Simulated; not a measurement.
# Ti2H4Re, a composed functional: a self-consistent calculation at fixed positions

Program: an electronic-structure code (development build), plane waves with its own PAW datasets. The cell is a crystal's, with a point defect. It was generated, and needn't be a real material.

## Input

Lengths are in Å, energies in eV and positions fractional. Keys for the starting density, mixing and convergence are left out.

```yaml
crystal:
  lattice:
    - [-2.3638, 0.030155, 2.377808]
    - [2.371876, -0.018038, 2.385885]
    - [-0.048193, 4.724526, 0.012117]
  atoms:
    - { symbol: Ti, position: [0.022078, 0.93659, 0.993749] }
    - { symbol: Ti, position: [0.458821, 0.491925, 0.496577] }
    - { symbol: H, position: [0.029869, 0.507843, 0.251885] }
    - { symbol: H, position: [0.502526, 0.98505, 0.751821] }
    - { symbol: H, position: [0.009608, 0.49074, 0.769866] }
    - { symbol: H, position: [0.527608, 0.033005, 0.245324] }
    - { symbol: Re, position: [0.949097, 0.917196, 0.505674] }
kpoints:
  mp_grid: { grid: [5, 5, 4], shift: [0.5, 0.5, 0.0] }
magnetization:
  spin_polarized: false
scf:
  occupations: { method: cold, width: 0.1031 }
  lower_state_search: "off"
hamiltonian:
  pseudopotentials: { kind: paw }
  xc: { exchange: { rpw86: 0.66, rpbe: 0.34 }, correlation: lda }
basis:
  ecutwfc: 420
```

## Result

- Free energy: -16145.9232 eV per cell, -2306.5605 eV per atom (its zero depends on the PAW datasets)
- Energy extrapolated to zero smearing: -16145.9238 eV per cell
- Valence electrons: 43
- k-points at the start of the run: 51
- Spin: not polarised

Electrons near each atom are the smooth valence density's integral over a sphere (radii in Å: Ti 1.40, H 0.66, Re 1.40). The spheres may overlap, only waves up to 11 Å⁻¹ are summed, and the values aren't ionic charges.

| Atom | Electrons |
|---|---|
| Ti 1 | 11.52 |
| Ti 2 | 12.21 |
| H 3 | 0.78 |
| H 4 | 0.77 |
| H 5 | 0.77 |
| H 6 | 0.75 |
| Re 7 | 14.80 |

Long-wave Fourier components of the smooth valence density, as its integral over the cell times exp(-iG·r), in electrons:

| h k l | d, Å | Re | Im |
|---|---|---|---|
| 0 0 1 | 4.724 | -11.6 | 0.58 |
| 0 1 0 | 3.364 | 7.43 | 7.35 |
| 1 0 0 | 3.352 | 9.04 | -0.32 |
| 1 0 1 | 2.757 | 6.27 | -0.90 |
| 0 1 -1 | 2.754 | 7.01 | -1.49 |
| 0 1 1 | 2.726 | 6.20 | -0.16 |
| 1 0 -1 | 2.711 | 6.34 | -2.21 |
| 1 1 0 | 2.382 | 13.4 | 8.44 |
| 1 -1 0 | 2.368 | 14.8 | -2.89 |
| 0 0 2 | 2.362 | 15.9 | 0.44 |
| 1 -1 1 | 2.134 | -5.72 | -2.49 |
| 1 1 1 | 2.131 | -3.21 | -3.91 |
| 1 1 -1 | 2.122 | -3.61 | -4.21 |
| 1 -1 -1 | 2.099 | -5.78 | -2.98 |

This state isn't known to be the ground state.
